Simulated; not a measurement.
# Cu3BeSe4, PBE: a self-consistent calculation at fixed positions

Program: an electronic-structure code (development build), plane waves with its own PAW datasets. The cell is a known structure type with other elements put in, at an estimated volume. It was generated, and needn't be a real material.

## Input

Lengths are in Å, energies in eV and positions fractional. Keys for the starting density, mixing and convergence are left out.

```yaml
crystal:
  lattice:
    - [5.645163, 0.0, 0.0]
    - [0.0, 5.645163, 0.0]
    - [0.0, 0.0, 5.645163]
  atoms:
    - { symbol: Cu, position: [0.5, 0.0, 0.0] }
    - { symbol: Cu, position: [0.0, 0.5, 0.0] }
    - { symbol: Cu, position: [0.0, 0.0, 0.5] }
    - { symbol: Be, position: [0.0, 0.0, 0.0] }
    - { symbol: Se, position: [0.2372, 0.2372, 0.2372] }
    - { symbol: Se, position: [0.2372, 0.7628, 0.7628] }
    - { symbol: Se, position: [0.7628, 0.7628, 0.2372] }
    - { symbol: Se, position: [0.7628, 0.2372, 0.7628] }
kpoints:
  mp_grid: { grid: [3, 3, 3], shift: [0.5, 0.5, 0.5] }
magnetization:
  spin_polarized: false
scf:
  occupations: { method: fermi_dirac }
  lower_state_search: "off"
hamiltonian:
  pseudopotentials: { kind: paw }
  xc: pbe
basis:
  ecutwfc: 420
```

## Result

- Free energy: -41846.2682 eV per cell, -5230.7835 eV per atom (its zero depends on the PAW datasets)
- Energy extrapolated to zero smearing: -41846.1707 eV per cell
- Valence electrons: 123
- k-points at the start of the run: 4
- Spin: not polarised

Electrons near each atom are the smooth valence density's integral over a sphere (radii in Å: Cu 1.40, Be 1.31, Se 1.40). The spheres may overlap, only waves up to 11 Å⁻¹ are summed, and the values aren't ionic charges.

| Atom | Electrons |
|---|---|
| Cu 1 | 18.56 |
| Cu 2 | 18.56 |
| Cu 3 | 18.56 |
| Be 4 | 1.95 |
| Se 5 | 15.05 |
| Se 6 | 15.05 |
| Se 7 | 15.05 |
| Se 8 | 15.05 |

Long-wave Fourier components of the smooth valence density, as its integral over the cell times exp(-iG·r), in electrons:

| h k l | d, Å | Re | Im |
|---|---|---|---|
| 0 0 1 | 5.645 | 23.3 | 0.00 |
| 0 1 0 | 5.645 | 23.3 | 0.00 |
| 1 0 0 | 5.645 | 23.3 | 0.00 |
| 0 1 1 | 3.992 | -14.8 | 0.00 |
| 0 1 -1 | 3.992 | -14.8 | 0.00 |
| 1 0 1 | 3.992 | -14.8 | 0.00 |
| 1 0 -1 | 3.992 | -14.8 | 0.00 |
| 1 1 0 | 3.992 | -14.8 | 0.00 |
| 1 -1 0 | 3.992 | -14.8 | 0.00 |
| 1 1 1 | 3.259 | -44.4 | 45.2 |
| 1 1 -1 | 3.259 | -44.4 | -45.2 |
| 1 -1 1 | 3.259 | -44.4 | -45.2 |
| 1 -1 -1 | 3.259 | -44.4 | 45.2 |
| 0 0 2 | 2.823 | 1.62 | 0.00 |

This state isn't known to be the ground state.
